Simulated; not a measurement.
# Te3Be9Sb2, a composed functional: a self-consistent calculation at fixed positions

Program: an electronic-structure code (development build), plane waves with its own PAW datasets. The cell is a known structure type with other elements put in, at an estimated volume, with no exact symmetry. It was generated, and needn't be a real material.

## Input

Lengths are in Å, energies in eV and positions fractional. Keys for the starting density, mixing and convergence are left out.

```yaml
crystal:
  lattice:
    - [2.88692449, 5.2635314, -0.10375612]
    - [-3.00877725, 5.33388328, 0.04379814]
    - [-0.18065004, -0.04238138, 7.48739945]
  atoms:
    - { symbol: Te, position: [0.327105, 0.342912, 0.318305] }
    - { symbol: Te, position: [0.684653, 0.664668, 0.678859] }
    - { symbol: Be, position: [0.369378, 0.844116, 0.321537] }
    - { symbol: Be, position: [0.809332, 0.347518, 0.331262] }
    - { symbol: Be, position: [0.849238, 0.785164, 0.336398] }
    - { symbol: Be, position: [0.201146, 0.135527, 0.670332] }
    - { symbol: Be, position: [0.149789, 0.645432, 0.66929] }
    - { symbol: Be, position: [0.64169, 0.193708, 0.683915] }
    - { symbol: Be, position: [0.479173, 0.530017, 0.991147] }
    - { symbol: Be, position: [0.003942, 0.467514, 0.014628] }
    - { symbol: Be, position: [0.516556, 0.997643, 0.006017] }
    - { symbol: Te, position: [0.011724, 0.986824, 0.011356] }
    - { symbol: Sb, position: [0.339354, 0.327808, 0.815205] }
    - { symbol: Sb, position: [0.657344, 0.655748, 0.176899] }
kpoints:
  mp_grid: { grid: [4, 4, 3], shift: [0.0, 0.0, 0.5] }
magnetization:
  spin_polarized: false
scf:
  occupations: { method: fermi_dirac }
  lower_state_search: "off"
hamiltonian:
  pseudopotentials: { kind: paw }
  xc: { exchange: { rpw86: 0.27, slater: 0.73 }, correlation: vwn5 }
basis:
  ecutwfc: 420
```

## Result

- Free energy: -34303.2390 eV per cell, -2450.2314 eV per atom (its zero depends on the PAW datasets)
- Energy extrapolated to zero smearing: -34303.1238 eV per cell
- Valence electrons: 96
- k-points at the start of the run: 26
- Spin: not polarised

Electrons near each atom are the smooth valence density's integral over a sphere (radii in Å: Te 1.40, Be 1.31, Sb 1.40). The spheres may overlap, only waves up to 11 Å⁻¹ are summed, and the values aren't ionic charges.

| Atom | Electrons |
|---|---|
| Te 1 | 14.12 |
| Te 2 | 14.11 |
| Be 3 | 2.15 |
| Be 4 | 1.97 |
| Be 5 | 1.81 |
| Be 6 | 1.76 |
| Be 7 | 2.01 |
| Be 8 | 2.15 |
| Be 9 | 2.09 |
| Be 10 | 1.92 |
| Be 11 | 2.03 |
| Te 12 | 14.11 |
| Sb 13 | 14.24 |
| Sb 14 | 14.34 |

Long-wave Fourier components of the smooth valence density, as its integral over the cell times exp(-iG·r), in electrons:

| h k l | d, Å | Re | Im |
|---|---|---|---|
| 0 0 1 | 7.480 | 13.8 | -0.92 |
| 1 1 0 | 5.297 | -12.5 | -0.01 |
| 0 1 0 | 5.200 | -13.9 | 0.89 |
| 1 0 0 | 5.096 | -12.0 | -0.72 |
| 1 1 -1 | 4.348 | 14.2 | 1.94 |
| 0 1 1 | 4.347 | 12.2 | 1.37 |
| 1 0 -1 | 4.310 | 10.4 | -0.77 |
| 1 1 1 | 4.298 | 10.1 | -3.73 |
| 0 1 -1 | 4.197 | 10.1 | 0.16 |
| 1 0 1 | 4.120 | 8.86 | -1.04 |
| 0 0 2 | 3.740 | -17.1 | -2.57 |
| 0 1 2 | 3.092 | 45.3 | 1.15 |
| 1 0 -2 | 3.087 | -3.20 | 1.42 |
| 1 1 -2 | 3.073 | 44.8 | -0.01 |

This state isn't known to be the ground state.
